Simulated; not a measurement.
# RbO6, r2SCAN: a self-consistent calculation at fixed positions

Program: an electronic-structure code (development build), plane waves with its own PAW datasets. The system is an isolated atom, molecule or cluster in a periodic box.

## Input

Lengths are in Å, energies in eV and positions fractional. Keys for the starting density, mixing and convergence are left out.

```yaml
crystal:
  lattice:
    - [15.009469, 0.0, 0.0]
    - [0.0, 15.009469, 0.0]
    - [0.0, 0.0, 15.009469]
  atoms:
    - { symbol: Rb, position: [0.5, 0.5, 0.5] }
    - { symbol: O, position: [0.675169371, 0.5, 0.5] }
    - { symbol: O, position: [0.5, 0.675169371, 0.5] }
    - { symbol: O, position: [0.324830629, 0.5, 0.5] }
    - { symbol: O, position: [0.5, 0.324830629, 0.5] }
    - { symbol: O, position: [0.5, 0.5, 0.675169371] }
    - { symbol: O, position: [0.5, 0.5, 0.324830629] }
kpoints:
  mp_grid: { grid: [1, 1, 1], shift: [0.0, 0.0, 0.0] }
magnetization:
  spin_polarized: true
scf:
  occupations: { method: fermi_dirac }
hamiltonian:
  pseudopotentials: { kind: paw }
  xc: r2scan
basis:
  ecutwfc: 500
```

## Result

- Free energy: -6660.5554 eV per cell, -951.5079 eV per atom (its zero depends on the PAW datasets)
- Energy extrapolated to zero smearing: -6660.4645 eV per cell
- Valence electrons: 45
- k-points at the start of the run: 1 (the crystal's symmetry wasn't imposed)
- Spin: collinear
- Total spin moment of the cell: about -11.0 μB

Electrons near each atom are the smooth valence density's integral over a sphere (radii in Å: Rb 1.40, O 0.95). The spheres may overlap, only waves up to 11 Å⁻¹ are summed, and the values aren't ionic charges. The spin moments are the program's own, from other spheres that don't overlap.

| Atom | Electrons | Spin moment, μB |
|---|---|---|
| Rb 1 | 7.53 | -0.07 |
| O 2 | 5.10 | -1.74 |
| O 3 | 5.12 | -1.70 |
| O 4 | 5.11 | -1.73 |
| O 5 | 5.12 | -1.70 |
| O 6 | 5.09 | -1.76 |
| O 7 | 5.11 | -1.72 |

Long-wave Fourier components of the smooth valence density, as its integral over the cell times exp(-iG·r), in electrons:

| h k l | d, Å | Re | Im |
|---|---|---|---|
| 0 0 1 | 15.009 | -37.6 | 0.00 |
| 0 1 0 | 15.009 | -37.6 | 0.00 |
| 1 0 0 | 15.009 | -37.6 | 0.00 |
| 0 1 1 | 10.613 | 30.5 | 0.02 |
| 0 1 -1 | 10.613 | 30.5 | -0.02 |
| 1 0 1 | 10.613 | 30.5 | 0.01 |
| 1 0 -1 | 10.613 | 30.4 | 0.02 |
| 1 1 0 | 10.613 | 30.4 | -0.01 |
| 1 -1 0 | 10.613 | 30.4 | -0.01 |
| 1 1 1 | 8.666 | -23.5 | -0.02 |
| 1 1 -1 | 8.666 | -23.5 | 0.01 |
| 1 -1 1 | 8.666 | -23.5 | -0.02 |
| 1 -1 -1 | 8.666 | -23.5 | 0.01 |
| 0 0 2 | 7.505 | 23.7 | -0.07 |

This state isn't known to be the ground state.
